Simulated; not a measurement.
# Pb2Pd2O10Ba2CaS, PBE: a self-consistent calculation at fixed positions

Program: an electronic-structure code (development build), plane waves with its own PAW datasets. The cell is a stack of two films. It was generated, and needn't be a real material.

## Input

Lengths are in Å, energies in eV and positions fractional. Keys for the starting density, mixing and convergence are left out.

```yaml
crystal:
  lattice:
    - [5.684777, -0.00525, 0.045565]
    - [2.292592, -4.574305, 0.012554]
    - [0.080537, 0.012904, 10.137992]
  atoms:
    - { symbol: Pb, position: [0.350416, 0.115907, 0.020821] }
    - { symbol: Pb, position: [0.103245, 0.780735, 0.234755] }
    - { symbol: Pd, position: [0.731889, 0.453518, 0.131202] }
    - { symbol: Pd, position: [0.479036, 0.069124, 0.345304] }
    - { symbol: O, position: [0.75126, 0.688845, 0.28056] }
    - { symbol: O, position: [0.457362, 0.335327, 0.190373] }
    - { symbol: O, position: [0.196185, 0.464001, 0.403907] }
    - { symbol: O, position: [0.013531, 0.556106, 0.068931] }
    - { symbol: Ba, position: [0.817147, 0.60065, 0.534974] }
    - { symbol: Ba, position: [0.474647, 0.264125, 0.775465] }
    - { symbol: Ca, position: [0.816205, 0.601333, 0.89244] }
    - { symbol: S, position: [0.1396, 0.927147, 0.651301] }
    - { symbol: O, position: [0.992529, 0.778827, 0.766185] }
    - { symbol: O, position: [0.828001, 0.095787, 0.543571] }
    - { symbol: O, position: [0.291988, 0.092979, 0.546154] }
    - { symbol: O, position: [0.445548, 0.787015, 0.7653] }
    - { symbol: O, position: [0.288125, 0.629344, 0.543649] }
    - { symbol: O, position: [0.988453, 0.238343, 0.76223] }
kpoints:
  mp_grid: { grid: [4, 4, 2], shift: [0.5, 0.5, 0.5] }
magnetization:
  spin_polarized: false
scf:
  occupations: { method: fermi_dirac }
  lower_state_search: "off"
hamiltonian:
  pseudopotentials: { kind: paw }
  xc: pbe
basis:
  ecutwfc: 420
```

## Result

- Free energy: -58041.8556 eV per cell, -3224.5475 eV per atom (its zero depends on the PAW datasets)
- Energy extrapolated to zero smearing: -58041.7408 eV per cell
- Valence electrons: 160
- k-points at the start of the run: 16
- Spin: not polarised

Electrons near each atom are the smooth valence density's integral over a sphere (radii in Å: Pb 1.40, Pd 1.40, O 0.95, Ba 1.40, Ca 1.40, S 1.32). The spheres may overlap, only waves up to 11 Å⁻¹ are summed, and the values aren't ionic charges.

| Atom | Electrons |
|---|---|
| Pb 1 | 12.06 |
| Pb 2 | 12.05 |
| Pd 3 | 17.65 |
| Pd 4 | 17.45 |
| O 5 | 5.67 |
| O 6 | 5.67 |
| O 7 | 5.56 |
| O 8 | 5.73 |
| Ba 9 | 7.55 |
| Ba 10 | 7.52 |
| Ca 11 | 9.12 |
| S 12 | 6.56 |
| O 13 | 5.72 |
| O 14 | 5.57 |
| O 15 | 5.61 |
| O 16 | 5.65 |
| O 17 | 5.60 |
| O 18 | 5.68 |

Long-wave Fourier components of the smooth valence density, as its integral over the cell times exp(-iG·r), in electrons:

| h k l | d, Å | Re | Im |
|---|---|---|---|
| 0 0 1 | 10.137 | -0.96 | -15.0 |
| 1 0 0 | 5.079 | -4.70 | -1.55 |
| 0 0 2 | 5.069 | -12.7 | -9.43 |
| 0 1 0 | 4.572 | -6.17 | 0.72 |
| 1 0 1 | 4.569 | 4.79 | 22.4 |
| 1 1 0 | 4.567 | -22.9 | -0.73 |
| 1 0 -1 | 4.513 | -1.83 | -0.47 |
| 1 1 1 | 4.182 | 4.78 | -3.63 |
| 0 1 -1 | 4.172 | -14.4 | -11.1 |
| 0 1 1 | 4.164 | -18.7 | 3.37 |
| 1 1 -1 | 4.147 | -14.4 | -20.8 |
| 1 0 2 | 3.616 | 5.56 | -14.0 |
| 1 0 -2 | 3.561 | -3.63 | 5.86 |
| 1 1 2 | 3.412 | -25.1 | -32.1 |

This state isn't known to be the ground state.
